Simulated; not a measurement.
# Rh2Re, r2SCAN: a self-consistent calculation at fixed positions

Program: an electronic-structure code (development build), plane waves with its own PAW datasets. The cell is a known structure type with other elements put in, at an estimated volume. It was generated, and needn't be a real material.

## Input

Lengths are in Å, energies in eV and positions fractional. Keys for the starting density, mixing and convergence are left out.

```yaml
crystal:
  lattice:
    - [0.0, 3.06913103, 0.0]
    - [3.05351178, 0.0, 0.0]
    - [1.52675589, 1.53456602, -3.74709293]
  atoms:
    - { symbol: Rh, position: [0.339, 0.339, 0.322] }
    - { symbol: Rh, position: [0.661, 0.661, 0.678] }
    - { symbol: Re, position: [0.0, 0.0, 0.0] }
kpoints:
  mp_grid: { grid: [6, 6, 5], shift: [0.0, 0.0, 0.5] }
magnetization:
  spin_polarized: false
scf:
  occupations: { method: fermi_dirac, width: 0.1276 }
  lower_state_search: "off"
hamiltonian:
  pseudopotentials: { kind: paw }
  xc: r2scan
basis:
  ecutwfc: 500
```

## Result

- Free energy: -23708.7856 eV per cell, -7902.9285 eV per atom (its zero depends on the PAW datasets)
- Energy extrapolated to zero smearing: -23708.7312 eV per cell
- Valence electrons: 49
- k-points at the start of the run: 92
- Spin: not polarised

Electrons near each atom are the smooth valence density's integral over a sphere (radii in Å: Rh 1.40, Re 1.40). The spheres may overlap, only waves up to 11 Å⁻¹ are summed, and the values aren't ionic charges.

| Atom | Electrons |
|---|---|
| Rh 1 | 17.37 |
| Rh 2 | 17.37 |
| Re 3 | 14.50 |

Long-wave Fourier components of the smooth valence density, as its integral over the cell times exp(-iG·r), in electrons:

| h k l | d, Å | Re | Im |
|---|---|---|---|
| 0 0 1 | 3.747 | -0.90 | 0.00 |
| 1 0 0 | 2.840 | -3.11 | 0.00 |
| 1 0 1 | 2.840 | -3.11 | 0.00 |
| 0 1 0 | 2.828 | -3.11 | 0.00 |
| 0 1 1 | 2.828 | -3.11 | 0.00 |
| 1 1 1 | 2.165 | 20.3 | 0.00 |
| 1 -1 0 | 2.165 | 20.3 | 0.00 |
| 1 0 2 | 1.937 | 16.8 | 0.00 |
| 1 0 -1 | 1.937 | 16.8 | 0.00 |
| 0 1 2 | 1.933 | 16.7 | 0.00 |
| 0 1 -1 | 1.933 | 16.7 | 0.00 |
| 1 1 0 | 1.874 | -1.24 | 0.00 |
| 1 1 2 | 1.874 | -1.23 | 0.00 |
| 1 -1 1 | 1.874 | -1.23 | 0.00 |

This state isn't known to be the ground state.
